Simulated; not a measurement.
# B4Tm2, a composed functional: a self-consistent calculation at fixed positions

Program: an electronic-structure code (development build), plane waves with its own PAW datasets. The cell is disordered. It was generated, and needn't be a real material.

## Input

Lengths are in Å, energies in eV and positions fractional. Keys for the starting density, mixing and convergence are left out.

```yaml
crystal:
  lattice:
    - [3.805994, -0.794639, -2.081363]
    - [-0.590697, 4.626104, 0.842276]
    - [0.711684, -0.183953, 3.777903]
  atoms:
    - { symbol: B, position: [0.007532, 0.38365, 0.870238] }
    - { symbol: B, position: [0.188311, 0.773352, 0.973914] }
    - { symbol: B, position: [0.804871, 0.523025, 0.462567] }
    - { symbol: B, position: [0.545546, 0.172288, 0.090396] }
    - { symbol: Tm, position: [0.664184, 0.851462, 0.760971] }
    - { symbol: Tm, position: [0.235979, 0.231987, 0.466122] }
kpoints:
  mp_grid: { grid: [5, 4, 5], shift: [0.0, 0.0, 0.0] }
magnetization:
  spin_polarized: false
scf:
  occupations: { method: gaussian, width: 0.0171 }
  lower_state_search: "off"
hamiltonian:
  pseudopotentials: { kind: paw }
  xc:
    exchange: { pbe: { weight: 1.0, kappa: 0.718, mu: 0.2442 } }
    correlation: lyp
basis:
  ecutwfc: 420
```

## Result

- Free energy: -26481.0281 eV per cell, -4413.5047 eV per atom (its zero depends on the PAW datasets)
- Energy extrapolated to zero smearing: -26481.0270 eV per cell
- Valence electrons: 58
- k-points at the start of the run: 51
- Spin: not polarised

Electrons near each atom are the smooth valence density's integral over a sphere (radii in Å: B 1.15, Tm 1.40). The spheres may overlap, only waves up to 11 Å⁻¹ are summed, and the values aren't ionic charges.

| Atom | Electrons |
|---|---|
| B 1 | 3.14 |
| B 2 | 2.92 |
| B 3 | 2.85 |
| B 4 | 2.83 |
| Tm 5 | 21.37 |
| Tm 6 | 21.39 |

Long-wave Fourier components of the smooth valence density, as its integral over the cell times exp(-iG·r), in electrons:

| h k l | d, Å | Re | Im |
|---|---|---|---|
| 0 1 0 | 4.408 | 11.0 | -4.53 |
| 1 0 0 | 3.941 | -6.21 | -1.98 |
| 0 0 1 | 3.677 | -13.0 | 14.1 |
| 1 -1 0 | 3.649 | 19.8 | 13.0 |
| 1 0 -1 | 3.161 | 14.5 | 20.9 |
| 1 -1 -1 | 2.998 | -1.44 | -0.37 |
| 0 1 -1 | 2.829 | 15.8 | 7.13 |
| 0 1 1 | 2.818 | -15.2 | 23.2 |
| 1 1 0 | 2.527 | -28.4 | -1.80 |
| 1 0 1 | 2.379 | -15.5 | 6.39 |
| 1 -1 1 | 2.314 | -27.1 | 3.51 |
| 1 -2 0 | 2.302 | 14.2 | 16.0 |
| 1 1 -1 | 2.283 | 13.3 | 14.4 |
| 0 2 0 | 2.204 | -16.5 | 9.39 |

This state isn't known to be the ground state.
